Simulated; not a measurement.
# Ca4In2, a composed functional: a self-consistent calculation at fixed positions

Program: an electronic-structure code (development build), plane waves with its own PAW datasets. The cell is a known structure type with other elements put in, at an estimated volume. It was generated, and needn't be a real material.

## Input

Lengths are in Å, energies in eV and positions fractional. Keys for the starting density, mixing and convergence are left out.

```yaml
crystal:
  lattice:
    - [0.0, 4.649048, 0.0]
    - [4.649048, 0.0, 0.0]
    - [2.324524, 2.324524, -8.145684]
  atoms:
    - { symbol: Ca, position: [0.5, 0.0, 0.0] }
    - { symbol: Ca, position: [0.0, 0.5, 0.0] }
    - { symbol: Ca, position: [0.334, 0.334, 0.332] }
    - { symbol: Ca, position: [0.666, 0.666, 0.668] }
    - { symbol: In, position: [0.14, 0.14, 0.72] }
    - { symbol: In, position: [0.86, 0.86, 0.28] }
kpoints:
  mp_grid: { grid: [4, 4, 3], shift: [0.0, 0.0, 0.5] }
magnetization:
  spin_polarized: false
scf:
  occupations: { method: fermi_dirac }
  lower_state_search: "off"
hamiltonian:
  pseudopotentials: { kind: paw }
  xc: { exchange: r2scan, correlation: pbesol }
basis:
  ecutwfc: 500
```

## Result

- Free energy: -18542.8910 eV per cell, -3090.4818 eV per atom (its zero depends on the PAW datasets)
- Energy extrapolated to zero smearing: -18542.7776 eV per cell
- Valence electrons: 66
- k-points at the start of the run: 17
- Spin: not polarised

Electrons near each atom are the smooth valence density's integral over a sphere (radii in Å: Ca 1.40, In 1.40). The spheres may overlap, only waves up to 11 Å⁻¹ are summed, and the values aren't ionic charges.

| Atom | Electrons |
|---|---|
| Ca 1 | 8.51 |
| Ca 2 | 8.51 |
| Ca 3 | 8.39 |
| Ca 4 | 8.39 |
| In 5 | 11.56 |
| In 6 | 11.56 |

Long-wave Fourier components of the smooth valence density, as the integral over the cell of the density times exp(-iG·r), in electrons:

| h k l | d, Å | Re | Im |
|---|---|---|---|
| 0 0 1 | 8.146 | 4.66 | 0.00 |
| 0 1 0 | 4.471 | 5.40 | 0.00 |
| 0 1 1 | 4.471 | 5.41 | 0.00 |
| 1 0 0 | 4.471 | 5.40 | 0.00 |
| 1 0 1 | 4.471 | 5.41 | 0.00 |
| 0 0 2 | 4.073 | -10.9 | 0.00 |
| 0 1 2 | 3.532 | -2.62 | 0.00 |
| 0 1 -1 | 3.532 | -2.62 | 0.00 |
| 1 0 2 | 3.532 | -2.62 | 0.00 |
| 1 0 -1 | 3.532 | -2.62 | 0.00 |
| 1 1 1 | 3.287 | 16.3 | 0.00 |
| 1 -1 0 | 3.287 | 16.3 | 0.00 |
| 1 1 0 | 3.049 | -19.5 | 0.00 |
| 1 1 2 | 3.049 | -19.5 | 0.00 |

This state isn't known to be the ground state.
